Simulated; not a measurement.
# Li3Zn3P3, a composed functional: a self-consistent calculation at fixed positions

Program: an electronic-structure code (development build), plane waves with its own PAW datasets. The cell is a slab in vacuum. It was generated, and needn't be a real material.

## Input

Lengths are in Å, energies in eV and positions fractional. Keys for the starting density, mixing and convergence are left out.

```yaml
crystal:
  lattice:
    - [4.088126, 0.0, 0.0]
    - [-2.000901, 3.513616, 0.0]
    - [0.0, 0.0, 25.27694546]
  atoms:
    - { symbol: Li, position: [0.834456, 0.235879, 0.33627481] }
    - { symbol: Li, position: [0.027215, 0.714863, 0.46079017] }
    - { symbol: Li, position: [0.476932, 0.505541, 0.58608138] }
    - { symbol: Zn, position: [0.482282, 0.481132, 0.38967931] }
    - { symbol: Zn, position: [0.831879, 0.15224, 0.50797136] }
    - { symbol: Zn, position: [0.158968, 0.821331, 0.66372519] }
    - { symbol: P, position: [0.195096, 0.836053, 0.35492482] }
    - { symbol: P, position: [0.477135, 0.528318, 0.49790683] }
    - { symbol: P, position: [0.844897, 0.201915, 0.62031776] }
kpoints:
  mp_grid: { grid: [5, 5, 1], shift: [0.5, 0.0, 0.0] }
magnetization:
  spin_polarized: false
scf:
  occupations: { method: fermi_dirac, width: 0.0382 }
  lower_state_search: "off"
hamiltonian:
  pseudopotentials: { kind: paw }
  xc:
    exchange: { pbe: { weight: 1.0, kappa: 0.959, mu: 0.1873 } }
    correlation: pbesol
efield:
  axis: 3
  dipole_correction: true
basis:
  ecutwfc: 420
```

## Result

- Free energy: -12810.2183 eV per cell, -1423.3576 eV per atom (its zero depends on the PAW datasets)
- Energy extrapolated to zero smearing: -12810.2183 eV per cell
- Valence electrons: 60
- k-points at the start of the run: 13
- Spin: not polarised

Electrons near each atom are the smooth valence density's integral over a sphere (radii in Å: Li 1.40, Zn 1.40, P 1.39). The spheres may overlap, only waves up to 11 Å⁻¹ are summed, and the values aren't ionic charges.

| Atom | Electrons |
|---|---|
| Li 1 | 3.06 |
| Li 2 | 3.17 |
| Li 3 | 3.08 |
| Zn 4 | 11.28 |
| Zn 5 | 11.49 |
| Zn 6 | 10.98 |
| P 7 | 4.56 |
| P 8 | 4.79 |
| P 9 | 4.42 |

Long-wave Fourier components of the smooth valence density, as its integral over the cell times exp(-iG·r), in electrons:

| h k l | d, Å | Re | Im |
|---|---|---|---|
| 0 0 1 | 25.277 | -45.8 | 0.87 |
| 0 0 2 | 12.639 | 14.7 | 1.32 |
| 0 0 3 | 8.426 | 9.09 | -5.33 |
| 0 0 4 | 6.319 | -10.8 | 6.40 |
| 0 0 5 | 5.055 | -4.15 | -1.47 |
| 0 0 6 | 4.213 | 18.8 | -6.90 |
| 0 0 7 | 3.611 | -21.4 | 12.1 |
| 1 0 0 | 3.553 | 1.05 | -0.28 |
| 1 0 1 | 3.518 | 3.91 | 4.92 |
| 1 0 -1 | 3.518 | -3.55 | -11.4 |
| 1 -1 0 | 3.515 | -0.68 | 0.82 |
| 0 1 0 | 3.514 | -2.69 | 0.00 |
| 1 -1 1 | 3.481 | 2.58 | -11.4 |
| 1 -1 -1 | 3.481 | -4.68 | 3.03 |

This state isn't known to be the ground state.
